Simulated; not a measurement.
# NaScSe2Si, PBE: a self-consistent calculation at fixed positions

Program: an electronic-structure code (development build), plane waves with its own PAW datasets. The cell is a crystal's, with a point defect. It was generated, and needn't be a real material.

## Input

Lengths are in Å, energies in eV and positions fractional. Keys for the starting density, mixing and convergence are left out.

```yaml
crystal:
  lattice:
    - [4.289686, -0.071407, 0.004503]
    - [-2.206683, 3.817308, -0.090077]
    - [-2.157444, 1.1158, 7.5852]
  atoms:
    - { symbol: Na, position: [0.001762, 0.986965, 0.002295] }
    - { symbol: Sc, position: [0.500463, 0.506466, 0.495133] }
    - { symbol: Se, position: [0.242584, 0.754411, 0.725331] }
    - { symbol: Se, position: [0.741305, 0.242101, 0.275] }
    - { symbol: Si, position: [0.891426, 0.059653, 0.678691] }
kpoints:
  mp_grid: { grid: [5, 5, 3], shift: [0.5, 0.0, 0.0] }
magnetization:
  spin_polarized: false
scf:
  occupations: { method: fermi_dirac }
  lower_state_search: "off"
hamiltonian:
  pseudopotentials: { kind: paw }
  xc: pbe
basis:
  ecutwfc: 420
```

## Result

- Free energy: -15198.4396 eV per cell, -3039.6879 eV per atom (its zero depends on the PAW datasets)
- Energy extrapolated to zero smearing: -15198.3968 eV per cell
- Valence electrons: 56
- k-points at the start of the run: 38
- Spin: not polarised

Electrons near each atom are the smooth valence density's integral over a sphere (radii in Å: Na 1.40, Sc 1.40, Se 1.40, Si 1.40). The spheres may overlap, only waves up to 11 Å⁻¹ are summed, and the values aren't ionic charges.

| Atom | Electrons |
|---|---|
| Na 1 | 8.33 |
| Sc 2 | 9.41 |
| Se 3 | 15.11 |
| Se 4 | 14.96 |
| Si 5 | 3.44 |

Long-wave Fourier components of the smooth valence density, as its integral over the cell times exp(-iG·r), in electrons:

| h k l | d, Å | Re | Im |
|---|---|---|---|
| 0 0 1 | 7.611 | -7.51 | 2.44 |
| 0 0 2 | 3.805 | -10.2 | -1.06 |
| 0 1 0 | 3.755 | 2.43 | 0.13 |
| 1 -1 -1 | 3.717 | 3.79 | -2.12 |
| 1 0 0 | 3.618 | 1.12 | 1.11 |
| 1 -1 0 | 3.617 | -9.05 | 0.12 |
| 0 1 1 | 3.537 | -9.78 | 1.74 |
| 1 0 -1 | 3.523 | -9.08 | -3.02 |
| 0 1 -1 | 3.220 | 34.8 | -0.46 |
| 1 -1 -2 | 3.119 | 33.4 | 0.20 |
| 1 0 1 | 3.061 | 33.8 | 1.55 |
| 1 -1 1 | 2.949 | 3.35 | -0.80 |
| 1 0 -2 | 2.895 | 6.06 | 1.01 |
| 0 1 2 | 2.846 | 5.43 | -0.08 |

This state isn't known to be the ground state.
